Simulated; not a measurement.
# F7Cs2As2, r2SCAN: a self-consistent calculation at fixed positions

Program: an electronic-structure code (development build), plane waves with its own PAW datasets. The cell is a crystal's, with a point defect. It was generated, and needn't be a real material.

## Input

Lengths are in Å, energies in eV and positions fractional. Keys for the starting density, mixing and convergence are left out.

```yaml
crystal:
  lattice:
    - [6.654993, -0.010343, -0.004737]
    - [-0.00764, 4.899279, -0.000968]
    - [-3.20396, 0.003406, 7.956105]
  atoms:
    - { symbol: F, position: [0.525326, 0.953486, 0.699028] }
    - { symbol: F, position: [0.412153, 0.454388, 0.282502] }
    - { symbol: Cs, position: [0.082821, 0.795868, 0.770718] }
    - { symbol: Cs, position: [0.862172, 0.28605, 0.209043] }
    - { symbol: F, position: [0.488945, 0.387666, 0.88406] }
    - { symbol: F, position: [0.496492, 0.85357, 0.132816] }
    - { symbol: As, position: [0.550154, 0.269137, 0.711474] }
    - { symbol: As, position: [0.474976, 0.814021, 0.336751] }
    - { symbol: F, position: [0.846275, 0.322748, 0.840221] }
    - { symbol: F, position: [0.228588, 0.256097, 0.569393] }
    - { symbol: F, position: [0.756367, 0.744202, 0.396574] }
kpoints:
  mp_grid: { grid: [3, 4, 3], shift: [0.0, 0.5, 0.0] }
magnetization:
  spin_polarized: true
scf:
  occupations: { method: fermi_dirac, width: 0.0467 }
hamiltonian:
  pseudopotentials: { kind: paw }
  xc: r2scan
total_charge: 1
basis:
  ecutwfc: 500
```

## Result

- Free energy: -26778.1183 eV per cell, -2434.3744 eV per atom (its zero depends on the PAW datasets)
- Energy extrapolated to zero smearing: -26778.1183 eV per cell
- Valence electrons: 96
- k-points at the start of the run: 18
- Spin: collinear, with every site's spin moment under 0.01 μB

Electrons near each atom are the smooth valence density's integral over a sphere (radii in Å: F 0.96, Cs 1.40, As 1.40). The spheres may overlap, only waves up to 11 Å⁻¹ are summed, and the values aren't ionic charges.

| Atom | Electrons |
|---|---|
| F 1 | 6.94 |
| F 2 | 6.70 |
| Cs 3 | 6.66 |
| Cs 4 | 6.66 |
| F 5 | 6.75 |
| F 6 | 6.72 |
| As 7 | 15.99 |
| As 8 | 14.65 |
| F 9 | 6.74 |
| F 10 | 6.70 |
| F 11 | 6.75 |

Long-wave Fourier components of the smooth valence density, as its integral over the cell times exp(-iG·r), in electrons:

| h k l | d, Å | Re | Im |
|---|---|---|---|
| 0 0 1 | 7.954 | -9.43 | 5.78 |
| 1 0 0 | 6.171 | -35.8 | 6.13 |
| 1 0 -1 | 6.107 | 5.78 | 0.86 |
| 0 1 0 | 4.899 | -0.98 | -6.21 |
| 1 0 1 | 4.177 | 4.19 | 7.57 |
| 0 1 -1 | 4.172 | -29.8 | -5.70 |
| 0 1 1 | 4.171 | 20.1 | -5.07 |
| 1 0 -2 | 4.117 | 24.2 | -4.81 |
| 0 0 2 | 3.977 | -31.0 | 9.05 |
| 1 -1 0 | 3.843 | -5.31 | 2.97 |
| 1 1 0 | 3.832 | -2.40 | -4.15 |
| 1 -1 -1 | 3.826 | -38.0 | 2.23 |
| 1 1 -1 | 3.816 | 37.1 | -7.64 |
| 2 0 -1 | 3.327 | -10.8 | 0.92 |

This state isn't known to be the ground state.
